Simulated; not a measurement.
# Ba3NiH2O9, PBE: a self-consistent calculation at fixed positions

Program: an electronic-structure code (development build), plane waves with its own PAW datasets. The cell is a known structure type with other elements put in, then strained and with its atoms displaced. It was generated, and needn't be a real material.

## Input

Lengths are in Å, energies in eV and positions fractional. Keys for the starting density, mixing and convergence are left out.

```yaml
crystal:
  lattice:
    - [5.39992, 0.037257, 0.141802]
    - [-2.667689, 4.96188, -0.162962]
    - [0.174318, -0.130679, 6.8878]
  atoms:
    - { symbol: Ba, position: [0.358972, 0.690661, 0.668636] }
    - { symbol: Ba, position: [0.657871, 0.339625, 0.365237] }
    - { symbol: Ba, position: [0.01853, 0.016072, 0.010325] }
    - { symbol: Ni, position: [0.991725, 0.0168, 0.509548] }
    - { symbol: H, position: [0.297095, 0.636178, 0.194353] }
    - { symbol: H, position: [0.647558, 0.308154, 0.803335] }
    - { symbol: O, position: [0.503782, 0.999972, 0.992006] }
    - { symbol: O, position: [0.98351, 0.507246, 0.019599] }
    - { symbol: O, position: [0.548967, 0.544136, 0.011381] }
    - { symbol: O, position: [0.173755, 0.302533, 0.280596] }
    - { symbol: O, position: [0.645877, 0.880715, 0.327953] }
    - { symbol: O, position: [0.142316, 0.818529, 0.32027] }
    - { symbol: O, position: [0.36128, 0.177231, 0.668692] }
    - { symbol: O, position: [0.844858, 0.633929, 0.697095] }
    - { symbol: O, position: [0.796989, 0.121095, 0.670074] }
kpoints:
  mp_grid: { grid: [4, 4, 3], shift: [0.5, 0.5, 0.0] }
magnetization:
  spin_polarized: false
scf:
  occupations: { method: fermi_dirac }
  lower_state_search: "off"
hamiltonian:
  pseudopotentials: { kind: paw }
  xc: pbe
basis:
  ecutwfc: 420
```

## Result

- Free energy: -28813.1576 eV per cell, -1920.8772 eV per atom (its zero depends on the PAW datasets)
- Energy extrapolated to zero smearing: -28812.8567 eV per cell
- Valence electrons: 104
- k-points at the start of the run: 24
- Spin: not polarised

Electrons near each atom are the smooth valence density's integral over a sphere (radii in Å: Ba 1.40, Ni 1.38, H 0.66, O 0.95). The spheres may overlap, only waves up to 11 Å⁻¹ are summed, and the values aren't ionic charges.

| Atom | Electrons |
|---|---|
| Ba 1 | 7.45 |
| Ba 2 | 7.46 |
| Ba 3 | 7.49 |
| Ni 4 | 17.98 |
| H 5 | 0.34 |
| H 6 | 0.35 |
| O 7 | 5.33 |
| O 8 | 5.28 |
| O 9 | 5.26 |
| O 10 | 5.48 |
| O 11 | 5.43 |
| O 12 | 5.42 |
| O 13 | 5.49 |
| O 14 | 5.40 |
| O 15 | 5.57 |

Long-wave Fourier components of the smooth valence density, as its integral over the cell times exp(-iG·r), in electrons:

| h k l | d, Å | Re | Im |
|---|---|---|---|
| 0 0 1 | 6.877 | -13.9 | 0.20 |
| 0 1 0 | 4.978 | 17.7 | -1.26 |
| 1 0 0 | 4.772 | 12.4 | 3.45 |
| 1 -1 0 | 4.713 | 12.9 | 0.35 |
| 0 1 -1 | 4.107 | -15.2 | 2.41 |
| 1 -1 1 | 4.008 | -10.3 | -2.60 |
| 1 0 1 | 3.973 | -14.9 | -3.55 |
| 0 1 1 | 3.961 | -16.3 | 3.96 |
| 1 0 -1 | 3.871 | -8.16 | 0.87 |
| 1 -1 -1 | 3.778 | -14.4 | -0.85 |
| 0 0 2 | 3.439 | 9.80 | -4.64 |
| 0 1 -2 | 2.881 | 13.5 | -1.16 |
| 1 -1 2 | 2.866 | 11.9 | -1.72 |
| 1 1 0 | 2.845 | 9.03 | -0.74 |

This state isn't known to be the ground state.
